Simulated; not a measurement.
# Pt4Pd8, r2SCAN: a self-consistent calculation at fixed positions

Program: an electronic-structure code (development build), plane waves with its own PAW datasets. The cell is a known structure type with other elements put in, at an estimated volume. It was generated, and needn't be a real material.

## Input

Lengths are in Å, energies in eV and positions fractional. Keys for the starting density, mixing and convergence are left out.

```yaml
crystal:
  lattice:
    - [5.528804, 0.0, 0.0]
    - [0.0, 6.487442, 0.0]
    - [0.0, 0.0, 5.288886]
  atoms:
    - { symbol: Pt, position: [0.0, 0.11, 0.25] }
    - { symbol: Pt, position: [0.5, 0.39, 0.75] }
    - { symbol: Pt, position: [0.0, 0.89, 0.75] }
    - { symbol: Pt, position: [0.5, 0.61, 0.25] }
    - { symbol: Pd, position: [0.25, 0.36, 0.125] }
    - { symbol: Pd, position: [0.25, 0.14, 0.625] }
    - { symbol: Pd, position: [0.75, 0.14, 0.875] }
    - { symbol: Pd, position: [0.75, 0.36, 0.375] }
    - { symbol: Pd, position: [0.75, 0.64, 0.875] }
    - { symbol: Pd, position: [0.75, 0.86, 0.375] }
    - { symbol: Pd, position: [0.25, 0.86, 0.125] }
    - { symbol: Pd, position: [0.25, 0.64, 0.625] }
kpoints:
  mp_grid: { grid: [3, 3, 4], shift: [0.5, 0.0, 0.5] }
magnetization:
  spin_polarized: false
scf:
  occupations: { method: fermi_dirac, width: 0.0172 }
  lower_state_search: "off"
hamiltonian:
  pseudopotentials: { kind: paw }
  xc: r2scan
basis:
  ecutwfc: 500
```

## Result

- Free energy: -106012.0661 eV per cell, -8834.3388 eV per atom (its zero depends on the PAW datasets)
- Energy extrapolated to zero smearing: -106012.0596 eV per cell
- Valence electrons: 216
- k-points at the start of the run: 8
- Spin: not polarised

Electrons near each atom are the smooth valence density's integral over a sphere (radii in Å: Pt 1.40, Pd 1.40). The spheres may overlap, only waves up to 11 Å⁻¹ are summed, and the values aren't ionic charges.

| Atom | Electrons |
|---|---|
| Pt 1 | 18.18 |
| Pt 2 | 18.18 |
| Pt 3 | 18.18 |
| Pt 4 | 18.18 |
| Pd 5 | 17.93 |
| Pd 6 | 17.93 |
| Pd 7 | 17.93 |
| Pd 8 | 17.93 |
| Pd 9 | 17.93 |
| Pd 10 | 17.93 |
| Pd 11 | 17.93 |
| Pd 12 | 17.93 |

Long-wave Fourier components of the smooth valence density, as its integral over the cell times exp(-iG·r), in electrons:

| h k l | d, Å | Re | Im |
|---|---|---|---|
| 1 1 0 | 4.208 | 42.3 | 0.00 |
| 1 -1 0 | 4.208 | 42.3 | 0.00 |
| 1 1 1 | 3.293 | -29.8 | 0.00 |
| 1 1 -1 | 3.293 | 29.8 | 0.00 |
| 1 -1 1 | 3.293 | 29.8 | 0.00 |
| 1 -1 -1 | 3.293 | -29.8 | 0.00 |
| 0 2 0 | 3.244 | -9.77 | 0.00 |
| 0 2 1 | 2.765 | 20.9 | 0.00 |
| 0 2 -1 | 2.765 | -20.9 | 0.00 |
| 2 0 0 | 2.764 | -46.8 | 0.00 |
| 0 0 2 | 2.644 | -38.2 | 0.00 |
| 1 2 1 | 2.473 | 54.2 | 0.00 |
| 1 2 -1 | 2.473 | 54.2 | 0.00 |
| 1 -2 1 | 2.473 | -54.2 | 0.00 |

This state isn't known to be the ground state.
